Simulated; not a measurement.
# O8Yb2P2, PBE: a self-consistent calculation at fixed positions

Program: an electronic-structure code (development build), plane waves with its own PAW datasets. The cell is strained, with displaced atoms. It was generated, and needn't be a real material.

## Input

Lengths are in Å, energies in eV and positions fractional. Keys for the starting density, mixing and convergence are left out.

```yaml
crystal:
  lattice:
    - [-3.48763, 3.477783, 3.080843]
    - [3.480126, -3.467093, 3.060099]
    - [3.505385, 3.484849, -3.068655]
  atoms:
    - { symbol: O, position: [0.698172, 0.769048, 0.894685] }
    - { symbol: O, position: [0.800374, 0.35513, 0.082444] }
    - { symbol: O, position: [0.346792, 0.798262, 0.548583] }
    - { symbol: O, position: [0.769307, 0.706451, 0.414197] }
    - { symbol: O, position: [0.291501, 0.254724, 0.051223] }
    - { symbol: O, position: [0.235068, 0.306603, 0.572465] }
    - { symbol: O, position: [0.657405, 0.206914, 0.441089] }
    - { symbol: O, position: [0.216498, 0.660661, 0.92844] }
    - { symbol: Yb, position: [0.872276, 0.159883, 0.734621] }
    - { symbol: Yb, position: [0.09599, 0.844552, 0.263863] }
    - { symbol: P, position: [0.593037, 0.342112, 0.235744] }
    - { symbol: P, position: [0.375398, 0.626126, 0.735379] }
kpoints:
  mp_grid: { grid: [4, 4, 4], shift: [0.0, 0.5, 0.5] }
magnetization:
  spin_polarized: false
scf:
  occupations: { method: fermi_dirac }
  lower_state_search: "off"
hamiltonian:
  pseudopotentials: { kind: paw }
  xc: pbe
basis:
  ecutwfc: 420
```

## Result

- Free energy: -33651.0307 eV per cell, -2804.2526 eV per atom (its zero depends on the PAW datasets)
- Energy extrapolated to zero smearing: -33650.7319 eV per cell
- Valence electrons: 106
- k-points at the start of the run: 32
- Spin: not polarised

Electrons near each atom are the smooth valence density's integral over a sphere (radii in Å: O 0.95, Yb 1.40, P 1.39). The spheres may overlap, only waves up to 11 Å⁻¹ are summed, and the values aren't ionic charges.

| Atom | Electrons |
|---|---|
| O 1 | 5.90 |
| O 2 | 5.79 |
| O 3 | 5.82 |
| O 4 | 5.76 |
| O 5 | 5.86 |
| O 6 | 5.93 |
| O 7 | 5.86 |
| O 8 | 5.77 |
| Yb 9 | 22.15 |
| Yb 10 | 22.11 |
| P 11 | 8.02 |
| P 12 | 8.89 |

Long-wave Fourier components of the smooth valence density, as its integral over the cell times exp(-iG·r), in electrons:

| h k l | d, Å | Re | Im |
|---|---|---|---|
| 0 0 1 | 4.944 | -4.42 | 0.58 |
| 1 -1 0 | 4.919 | -5.36 | 0.86 |
| 1 0 -1 | 4.618 | 15.2 | 2.12 |
| 1 0 0 | 4.614 | 20.3 | 2.38 |
| 0 1 0 | 4.606 | 12.0 | -0.20 |
| 0 1 -1 | 4.598 | -27.7 | -0.52 |
| 1 -1 -1 | 3.493 | 45.9 | 2.47 |
| 1 -1 1 | 3.481 | -43.3 | -2.63 |
| 1 1 -1 | 3.070 | -12.1 | -0.14 |
| 1 0 -2 | 2.788 | -17.2 | -5.14 |
| 0 1 1 | 2.787 | 12.5 | -0.37 |
| 1 0 1 | 2.785 | -10.7 | -3.49 |
| 2 -1 -1 | 2.783 | 12.2 | 5.17 |
| 0 1 -2 | 2.781 | 1.40 | -3.22 |

This state isn't known to be the ground state.
